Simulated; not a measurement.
# Cd4P6Br2, r2SCAN with spin-orbit coupling: a self-consistent calculation at fixed positions

Program: an electronic-structure code (development build), plane waves with its own PAW datasets. The cell is strained, with displaced atoms. It was generated, and needn't be a real material.

## Input

Lengths are in Å, energies in eV and positions fractional. Keys for the starting density, mixing and convergence are left out.

```yaml
crystal:
  lattice:
    - [4.212841, 4.631039, 0.056731]
    - [4.219044, -4.636552, -0.017643]
    - [1.370416, -0.061582, -7.569938]
  atoms:
    - { symbol: Cd, position: [0.170748, 0.847955, 0.982329] }
    - { symbol: Cd, position: [0.808595, 0.130369, 0.498817] }
    - { symbol: Cd, position: [0.649007, 0.393769, 0.916395] }
    - { symbol: Cd, position: [0.402155, 0.691016, 0.417932] }
    - { symbol: P, position: [0.161777, 0.084944, 0.669733] }
    - { symbol: P, position: [0.121825, 0.163422, 0.177534] }
    - { symbol: P, position: [0.056087, 0.446066, 0.046311] }
    - { symbol: P, position: [0.48808, 0.005305, 0.508176] }
    - { symbol: P, position: [0.425949, 0.345094, 0.197729] }
    - { symbol: P, position: [0.313331, 0.399705, 0.725851] }
    - { symbol: Br, position: [0.622811, 0.855015, 0.931525] }
    - { symbol: Br, position: [0.837563, 0.612861, 0.454416] }
kpoints:
  mp_grid: { grid: [3, 3, 3], shift: [0.0, 0.0, 0.5] }
magnetization:
  noncollinear: true
  spin_orbit: true
scf:
  occupations: { method: fermi_dirac, width: 0.036 }
hamiltonian:
  pseudopotentials: { kind: paw_fr }
  xc: r2scan
basis:
  ecutwfc: 500
```

## Result

- Free energy: -43172.1581 eV per cell, -3597.6798 eV per atom (its zero depends on the PAW datasets)
- Energy extrapolated to zero smearing: -43172.1581 eV per cell
- Valence electrons: 124
- k-points at the start of the run: 14
- Spin: spinor wavefunctions, with every site's spin moment under 0.01 μB

Electrons near each atom are the smooth valence density's integral over a sphere (radii in Å: Cd 1.40, P 1.39, Br 1.40). The spheres may overlap, only waves up to 11 Å⁻¹ are summed, and the values aren't ionic charges.

| Atom | Electrons |
|---|---|
| Cd 1 | 18.68 |
| Cd 2 | 18.93 |
| Cd 3 | 18.70 |
| Cd 4 | 18.82 |
| P 5 | 4.48 |
| P 6 | 4.89 |
| P 7 | 4.62 |
| P 8 | 5.02 |
| P 9 | 4.48 |
| P 10 | 4.37 |
| Br 11 | 6.08 |
| Br 12 | 6.07 |

Long-wave Fourier components of the smooth valence density, as its integral over the cell times exp(-iG·r), in electrons:

| h k l | d, Å | Re | Im |
|---|---|---|---|
| 0 0 1 | 7.575 | -0.16 | 1.99 |
| 1 0 0 | 6.189 | -11.8 | 0.90 |
| 0 1 0 | 6.180 | 1.38 | 3.11 |
| 0 1 1 | 5.155 | -0.33 | 2.66 |
| 1 0 1 | 5.098 | -3.01 | -11.7 |
| 1 -1 0 | 4.633 | -11.9 | 0.72 |
| 1 0 -1 | 4.536 | 13.3 | -11.6 |
| 0 1 -1 | 4.491 | -16.7 | 0.99 |
| 1 1 0 | 4.152 | 43.7 | -10.9 |
| 1 -1 -1 | 3.981 | -9.88 | -45.7 |
| 1 1 1 | 3.941 | 0.63 | 0.13 |
| 1 -1 1 | 3.925 | 17.2 | -43.3 |
| 0 0 2 | 3.788 | 49.0 | 26.9 |
| 0 1 2 | 3.452 | -3.72 | -1.42 |

This state isn't known to be the ground state.
